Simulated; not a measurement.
# Li2La2Ti2S8, r2SCAN: a self-consistent calculation at fixed positions

Program: an electronic-structure code (development build), plane waves with its own PAW datasets. The cell is a known structure type with other elements put in, at an estimated volume. It was generated, and needn't be a real material.

## Input

Lengths are in Å, energies in eV and positions fractional. Keys for the starting density, mixing and convergence are left out.

```yaml
crystal:
  lattice:
    - [4.446375, 0.0, 0.0]
    - [0.0, 4.446375, 0.0]
    - [0.0, 0.0, 14.24389]
  atoms:
    - { symbol: Li, position: [0.0, 0.0, 0.0] }
    - { symbol: Li, position: [0.5, 0.5, 0.0] }
    - { symbol: La, position: [0.0, 0.5, 0.3802] }
    - { symbol: La, position: [0.5, 0.0, 0.6198] }
    - { symbol: Ti, position: [0.0, 0.5, 0.795] }
    - { symbol: Ti, position: [0.5, 0.0, 0.205] }
    - { symbol: S, position: [0.0, 0.0, 0.757] }
    - { symbol: S, position: [0.5, 0.5, 0.757] }
    - { symbol: S, position: [0.5, 0.5, 0.243] }
    - { symbol: S, position: [0.0, 0.0, 0.243] }
    - { symbol: S, position: [0.0, 0.5, 0.582] }
    - { symbol: S, position: [0.5, 0.0, 0.418] }
    - { symbol: S, position: [0.0, 0.5, 0.941] }
    - { symbol: S, position: [0.5, 0.0, 0.059] }
kpoints:
  mp_grid: { grid: [4, 4, 2], shift: [0.0, 0.0, 0.0] }
magnetization:
  spin_polarized: false
scf:
  occupations: { method: fermi_dirac }
  lower_state_search: "off"
hamiltonian:
  pseudopotentials: { kind: paw }
  xc: r2scan
basis:
  ecutwfc: 500
```

## Result

- Free energy: -25219.1060 eV per cell, -1801.3647 eV per atom (its zero depends on the PAW datasets)
- Energy extrapolated to zero smearing: -25219.0891 eV per cell
- Valence electrons: 100
- k-points at the start of the run: 12
- Spin: not polarised

Electrons near each atom are the smooth valence density's integral over a sphere (radii in Å: Li 1.40, La 1.40, Ti 1.40, S 1.32). The spheres may overlap, only waves up to 11 Å⁻¹ are summed, and the values aren't ionic charges.

| Atom | Electrons |
|---|---|
| Li 1 | 2.97 |
| Li 2 | 2.97 |
| La 3 | 8.11 |
| La 4 | 8.11 |
| Ti 5 | 11.58 |
| Ti 6 | 11.58 |
| S 7 | 5.59 |
| S 8 | 5.59 |
| S 9 | 5.59 |
| S 10 | 5.59 |
| S 11 | 5.35 |
| S 12 | 5.35 |
| S 13 | 5.61 |
| S 14 | 5.61 |

Long-wave Fourier components of the smooth valence density, as its integral over the cell times exp(-iG·r), in electrons:

| h k l | d, Å | Re | Im |
|---|---|---|---|
| 0 0 1 | 14.244 | -1.17 | 0.00 |
| 0 0 2 | 7.122 | -19.4 | 0.00 |
| 0 0 3 | 4.748 | 0.44 | 0.00 |
| 0 1 1 | 4.244 | 0.00 | -15.6 |
| 0 1 -1 | 4.244 | 0.00 | 15.6 |
| 1 0 1 | 4.244 | 0.00 | 15.6 |
| 1 0 -1 | 4.244 | 0.00 | -15.6 |
| 0 1 2 | 3.772 | 0.00 | -18.6 |
| 0 1 -2 | 3.772 | 0.00 | 18.6 |
| 1 0 2 | 3.772 | 0.00 | 18.6 |
| 1 0 -2 | 3.772 | 0.00 | -18.6 |
| 0 0 4 | 3.561 | 11.6 | 0.00 |
| 0 1 3 | 3.245 | 0.00 | 5.35 |
| 0 1 -3 | 3.245 | 0.00 | -5.35 |

This state isn't known to be the ground state.
